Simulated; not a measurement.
# NaO2Cu, LDA: a self-consistent calculation at fixed positions

Program: an electronic-structure code (development build), plane waves with its own PAW datasets. The cell is strained, with displaced atoms. It was generated, and needn't be a real material.

## Input

Lengths are in Å, energies in eV and positions fractional. Keys for the starting density, mixing and convergence are left out.

```yaml
crystal:
  lattice:
    - [-0.004105, 2.763589, -0.002374]
    - [3.177854, -1.38654, -0.000794]
    - [-0.052564, 1.386406, -5.267591]
  atoms:
    - { symbol: Na, position: [0.552284, 0.470284, 0.483796] }
    - { symbol: O, position: [0.347717, 0.870194, 0.201219] }
    - { symbol: O, position: [0.64512, 0.094365, 0.787117] }
    - { symbol: Cu, position: [0.995134, 0.071783, 0.035071], spin: 1, spin_axis: [1.0, 0.0, 0.0] }
kpoints:
  mp_grid: { grid: [7, 6, 4], shift: [0.5, 0.5, 0.0] }
magnetization:
  noncollinear: true
  spin_orbit: false
  spin_spiral: { q: [0.125, 0.0, 0.0] }
scf:
  occupations: { method: cold, width: 0.0135 }
hamiltonian:
  pseudopotentials: { kind: paw }
  xc: lda
basis:
  ecutwfc: 420
```

## Result

- Free energy: -9130.9851 eV per cell, -2282.7463 eV per atom (its zero depends on the PAW datasets)
- Energy extrapolated to zero smearing: -9130.9851 eV per cell
- Valence electrons: 40
- k-points at the start of the run: 84
- Spin: spinor wavefunctions, with every site's spin moment under 0.01 μB

Electrons near each atom are the smooth valence density's integral over a sphere (radii in Å: Na 1.40, O 0.95, Cu 1.40). The spheres may overlap, only waves up to 11 Å⁻¹ are summed, and the values aren't ionic charges.

| Atom | Electrons |
|---|---|
| Na 1 | 8.44 |
| O 2 | 5.73 |
| O 3 | 5.55 |
| Cu 4 | 20.02 |

Long-wave Fourier components of the smooth valence density, as its integral over the cell times exp(-iG·r), in electrons:

| h k l | d, Å | Re | Im |
|---|---|---|---|
| 0 0 1 | 5.266 | 11.7 | -4.38 |
| 0 1 0 | 3.176 | 13.5 | -6.85 |
| 0 1 -1 | 2.730 | 16.2 | -2.78 |
| 0 1 1 | 2.709 | 23.5 | -5.71 |
| 0 0 2 | 2.633 | 11.4 | -4.99 |
| 1 -1 1 | 2.469 | 3.40 | 6.06 |
| 1 -1 0 | 2.463 | 9.44 | 3.69 |
| 1 0 0 | 2.462 | 2.77 | 2.22 |
| 1 0 1 | 2.460 | 11.6 | -4.23 |
| 1 -1 2 | 2.061 | 21.3 | -1.27 |
| 1 0 -1 | 2.055 | 20.0 | 0.54 |
| 1 0 2 | 2.051 | 5.85 | -3.89 |
| 1 -1 -1 | 2.051 | 4.17 | 10.6 |
| 0 1 -2 | 2.036 | 0.15 | -0.27 |

This state isn't known to be the ground state.
